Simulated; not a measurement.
# Y2Cr2O8, a composed functional: a self-consistent calculation at fixed positions

Program: an electronic-structure code (development build), plane waves with its own PAW datasets. The cell matches entry 1008143 of the Crystallography Open Database, at 0.994 times its volume per atom.

## Input

Lengths are in Å, energies in eV and positions fractional. Keys for the starting density, mixing and convergence are left out.

```yaml
crystal:
  lattice:
    - [-3.549225, 3.549225, 3.119545]
    - [3.549225, -3.549225, 3.119545]
    - [3.549225, 3.549225, -3.119545]
  atoms:
    - { symbol: "Y", position: [0.0, 0.0, 0.0] }
    - { symbol: "Y", position: [0.75, 0.25, 0.5] }
    - { symbol: Cr, position: [0.5, 0.5, 0.0] }
    - { symbol: Cr, position: [0.25, 0.75, 0.5] }
    - { symbol: O, position: [0.514, 0.332, 0.182] }
    - { symbol: O, position: [0.082, 0.4, 0.318] }
    - { symbol: O, position: [0.15, 0.332, 0.818] }
    - { symbol: O, position: [0.082, 0.764, 0.682] }
    - { symbol: O, position: [0.236, 0.918, 0.318] }
    - { symbol: O, position: [0.668, 0.486, 0.818] }
    - { symbol: O, position: [0.6, 0.918, 0.682] }
    - { symbol: O, position: [0.668, 0.85, 0.182] }
kpoints:
  mp_grid: { grid: [4, 4, 4], shift: [0.5, 0.5, 0.5] }
magnetization:
  spin_polarized: false
scf:
  occupations: { method: fermi_dirac }
  lower_state_search: "off"
hamiltonian:
  pseudopotentials: { kind: paw }
  xc:
    exchange: { pbe: { weight: 1.0, kappa: 0.583, mu: 0.1379 } }
    correlation: { pbe: { weight: 1.0, beta: 0.0751 } }
basis:
  ecutwfc: 420
```

## Result

- Free energy: -18770.0245 eV per cell, -1564.1687 eV per atom (its zero depends on the PAW datasets)
- Energy extrapolated to zero smearing: -18769.8681 eV per cell
- Valence electrons: 98
- k-points at the start of the run: 11
- Spin: not polarised

Electrons near each atom are the smooth valence density's integral over a sphere (radii in Å: Y 1.40, Cr 1.40, O 0.95). The spheres may overlap, only waves up to 11 Å⁻¹ are summed, and the values aren't ionic charges.

| Atom | Electrons |
|---|---|
| Y 1 | 8.90 |
| Y 2 | 8.90 |
| Cr 3 | 16.67 |
| Cr 4 | 16.67 |
| O 5 | 5.74 |
| O 6 | 5.74 |
| O 7 | 5.74 |
| O 8 | 5.74 |
| O 9 | 5.74 |
| O 10 | 5.74 |
| O 11 | 5.74 |
| O 12 | 5.74 |

Long-wave Fourier components of the smooth valence density, as its integral over the cell times exp(-iG·r), in electrons:

| h k l | d, Å | Re | Im |
|---|---|---|---|
| 0 1 0 | 4.686 | -5.81 | 5.81 |
| 0 1 -1 | 4.686 | -5.81 | -5.81 |
| 1 0 0 | 4.686 | -5.81 | -5.81 |
| 1 0 -1 | 4.686 | -5.81 | 5.81 |
| 1 -1 1 | 3.549 | 39.2 | 0.00 |
| 1 -1 -1 | 3.549 | 39.2 | 0.00 |
| 0 1 1 | 2.829 | -10.9 | -10.9 |
| 0 1 -2 | 2.829 | -10.9 | 10.9 |
| 1 0 1 | 2.829 | -10.9 | 10.9 |
| 1 0 -2 | 2.829 | -10.9 | -10.9 |
| 1 -2 0 | 2.829 | -10.9 | 10.9 |
| 1 -2 1 | 2.829 | -10.9 | -10.9 |
| 2 -1 0 | 2.829 | -10.9 | 10.9 |
| 2 -1 -1 | 2.829 | -10.9 | -10.9 |

This state isn't known to be the ground state.
